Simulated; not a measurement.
# PrFe2Si2, a composed functional: a self-consistent calculation at fixed positions

Program: an electronic-structure code (development build), plane waves with its own PAW datasets. The cell is a known structure type with other elements put in, at an estimated volume. It was generated, and needn't be a real material.

## Input

Lengths are in Å, energies in eV and positions fractional. Keys for the starting density, mixing and convergence are left out.

```yaml
crystal:
  lattice:
    - [0.0, 4.08542638, 0.0]
    - [4.08542638, 0.0, 0.0]
    - [2.04271319, 2.04271319, -4.9437268]
  atoms:
    - { symbol: Pr, position: [0.0, 0.0, 0.0] }
    - { symbol: Fe, position: [0.75, 0.25, 0.5] }
    - { symbol: Fe, position: [0.25, 0.75, 0.5] }
    - { symbol: Si, position: [0.3745, 0.3745, 0.251] }
    - { symbol: Si, position: [0.6255, 0.6255, 0.749] }
kpoints:
  mp_grid: { grid: [5, 5, 4], shift: [0.5, 0.5, 0.0] }
magnetization:
  spin_polarized: false
scf:
  occupations: { method: fermi_dirac, width: 0.018 }
  lower_state_search: standard
hamiltonian:
  pseudopotentials: { kind: paw }
  xc: { exchange: r2scan, correlation: pbe }
basis:
  ecutwfc: 500
```

## Result

- Free energy: -17196.8945 eV per cell, -3439.3789 eV per atom (its zero depends on the PAW datasets)
- Energy extrapolated to zero smearing: -17196.8844 eV per cell
- Valence electrons: 53
- k-points at the start of the run: 33
- Spin: not polarised

Electrons near each atom are the smooth valence density's integral over a sphere (radii in Å: Pr 1.40, Fe 1.40, Si 1.40). The spheres may overlap, only waves up to 11 Å⁻¹ are summed, and the values aren't ionic charges.

| Atom | Electrons |
|---|---|
| Pr 1 | 10.38 |
| Fe 2 | 15.89 |
| Fe 3 | 15.89 |
| Si 4 | 3.71 |
| Si 5 | 3.71 |

Long-wave Fourier components of the smooth valence density, as its integral over the cell times exp(-iG·r), in electrons:

| h k l | d, Å | Re | Im |
|---|---|---|---|
| 0 0 1 | 4.944 | -19.0 | 0.00 |
| 0 1 0 | 3.776 | 4.78 | 0.00 |
| 0 1 1 | 3.776 | 4.78 | 0.00 |
| 1 0 0 | 3.776 | 4.78 | 0.00 |
| 1 0 1 | 3.776 | 4.78 | 0.00 |
| 1 1 1 | 2.889 | -15.3 | 0.00 |
| 1 -1 0 | 2.889 | -15.3 | 0.00 |
| 0 1 2 | 2.565 | 5.14 | 0.00 |
| 0 1 -1 | 2.565 | 5.14 | 0.00 |
| 1 0 2 | 2.565 | 5.14 | 0.00 |
| 1 0 -1 | 2.565 | 5.14 | 0.00 |
| 1 1 0 | 2.494 | 24.3 | 0.00 |
| 1 1 2 | 2.494 | 24.3 | 0.00 |
| 1 -1 1 | 2.494 | 24.3 | 0.00 |

This state isn't known to be the ground state.
